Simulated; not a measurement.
# Al6Ni4La2, PBE: a self-consistent calculation at fixed positions

Program: an electronic-structure code (development build), plane waves with its own PAW datasets. The cell is disordered. It was generated, and needn't be a real material.

## Input

Lengths are in Å, energies in eV and positions fractional. Keys for the starting density, mixing and convergence are left out.

```yaml
crystal:
  lattice:
    - [6.196373, -0.019599, -0.144226]
    - [-0.001052, 5.083286, 0.951354]
    - [-0.470084, -0.11942, 6.582671]
  atoms:
    - { symbol: Al, position: [0.499979, 0.11198, 0.164308] }
    - { symbol: Al, position: [0.60138, 0.540616, 0.213906] }
    - { symbol: Al, position: [0.80915, 0.418876, 0.651307] }
    - { symbol: Al, position: [0.206038, 0.380888, 0.988371] }
    - { symbol: Ni, position: [0.914883, 0.729707, 0.365169] }
    - { symbol: Ni, position: [0.345108, 0.818699, 0.946559] }
    - { symbol: Ni, position: [0.901363, 0.654679, 0.012627] }
    - { symbol: Ni, position: [0.290135, 0.74638, 0.30496] }
    - { symbol: Al, position: [0.85154, 0.160405, 0.044905] }
    - { symbol: Al, position: [0.192675, 0.645, 0.651517] }
    - { symbol: La, position: [0.606101, 0.927944, 0.603118] }
    - { symbol: La, position: [0.123004, 0.221122, 0.416335] }
kpoints:
  mp_grid: { grid: [3, 4, 3], shift: [0.5, 0.5, 0.5] }
magnetization:
  spin_polarized: false
scf:
  occupations: { method: fermi_dirac }
  lower_state_search: "off"
hamiltonian:
  pseudopotentials: { kind: paw }
  xc: pbe
basis:
  ecutwfc: 420
```

## Result

- Free energy: -39083.4678 eV per cell, -3256.9557 eV per atom (its zero depends on the PAW datasets)
- Energy extrapolated to zero smearing: -39083.3417 eV per cell
- Valence electrons: 112
- k-points at the start of the run: 18
- Spin: not polarised

Electrons near each atom are the smooth valence density's integral over a sphere (radii in Å: Al 1.40, Ni 1.38, La 1.40). The spheres may overlap, only waves up to 11 Å⁻¹ are summed, and the values aren't ionic charges.

| Atom | Electrons |
|---|---|
| Al 1 | 2.63 |
| Al 2 | 2.41 |
| Al 3 | 2.30 |
| Al 4 | 2.49 |
| Ni 5 | 17.97 |
| Ni 6 | 17.75 |
| Ni 7 | 17.64 |
| Ni 8 | 17.95 |
| Al 9 | 2.28 |
| Al 10 | 2.52 |
| La 11 | 8.41 |
| La 12 | 8.46 |

Long-wave Fourier components of the smooth valence density, as its integral over the cell times exp(-iG·r), in electrons:

| h k l | d, Å | Re | Im |
|---|---|---|---|
| 0 0 1 | 6.480 | 4.84 | -24.3 |
| 1 0 0 | 6.170 | 13.4 | -11.6 |
| 0 1 0 | 5.100 | -0.08 | 53.5 |
| 1 0 -1 | 4.695 | 3.37 | 10.4 |
| 0 1 1 | 4.375 | 10.9 | 17.2 |
| 1 0 1 | 4.272 | -10.3 | -15.4 |
| 1 1 0 | 3.947 | -9.27 | -2.77 |
| 1 -1 0 | 3.915 | -22.8 | -13.2 |
| 0 1 -1 | 3.719 | -21.7 | 5.09 |
| 1 -1 -1 | 3.669 | -3.23 | -8.87 |
| 1 1 1 | 3.477 | 7.55 | -14.2 |
| 1 1 -1 | 3.274 | -6.91 | -5.76 |
| 0 0 2 | 3.240 | 15.7 | 26.7 |
| 1 -1 1 | 3.104 | -21.9 | -8.62 |

This state isn't known to be the ground state.
